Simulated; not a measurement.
# KYbS2, PBE: a self-consistent calculation at fixed positions

Program: an electronic-structure code (development build), plane waves with its own PAW datasets. The cell is a slab in vacuum. It was generated, and needn't be a real material.

## Input

Lengths are in Å, energies in eV and positions fractional. Keys for the starting density, mixing and convergence are left out.

```yaml
crystal:
  lattice:
    - [7.663622, 0.0, 0.0]
    - [-0.95745, -3.927651, 0.0]
    - [0.0, 0.0, 16.351728]
  atoms:
    - { symbol: K, position: [0.984684, 0.032363, 0.033738] }
    - { symbol: Yb, position: [0.53081, 0.900898, 0.118957] }
    - { symbol: S, position: [0.705403, 0.423802, 0.072435] }
    - { symbol: S, position: [0.273938, 0.213997, 0.177047] }
kpoints:
  mp_grid: { grid: [3, 5, 1], shift: [0.5, 0.5, 0.0] }
magnetization:
  spin_polarized: false
scf:
  occupations: { method: fermi_dirac }
  lower_state_search: "off"
hamiltonian:
  pseudopotentials: { kind: paw }
  xc: pbe
basis:
  ecutwfc: 420
```

## Result

- Free energy: -17140.3493 eV per cell, -4285.0873 eV per atom (its zero depends on the PAW datasets)
- Energy extrapolated to zero smearing: -17140.2343 eV per cell
- Valence electrons: 45
- k-points at the start of the run: 8
- Spin: not polarised

Electrons near each atom are the smooth valence density's integral over a sphere (radii in Å: K 1.40, Yb 1.40, S 1.32). The spheres may overlap, only waves up to 11 Å⁻¹ are summed, and the values aren't ionic charges.

| Atom | Electrons |
|---|---|
| K 1 | 7.85 |
| Yb 2 | 22.07 |
| S 3 | 5.48 |
| S 4 | 5.11 |

Long-wave Fourier components of the smooth valence density, as its integral over the cell times exp(-iG·r), in electrons:

| h k l | d, Å | Re | Im |
|---|---|---|---|
| 0 0 1 | 16.352 | 33.6 | -25.9 |
| 0 0 2 | 8.176 | 9.02 | -34.5 |
| 1 0 0 | 7.446 | -16.1 | 4.84 |
| 1 0 1 | 6.776 | -9.50 | 20.3 |
| 1 0 -1 | 6.776 | -10.3 | -7.94 |
| 1 0 2 | 5.505 | 8.60 | 26.0 |
| 1 0 -2 | 5.505 | 0.39 | -12.0 |
| 0 0 3 | 5.451 | -10.9 | -24.6 |
| 1 0 3 | 4.398 | 25.7 | 15.4 |
| 1 0 -3 | 4.398 | 9.35 | -8.88 |
| 0 0 4 | 4.088 | -16.8 | -7.87 |
| 0 1 0 | 3.928 | 18.4 | 3.89 |
| 1 -1 0 | 3.873 | -4.07 | 9.93 |
| 0 1 1 | 3.819 | 17.0 | -7.26 |

This state isn't known to be the ground state.
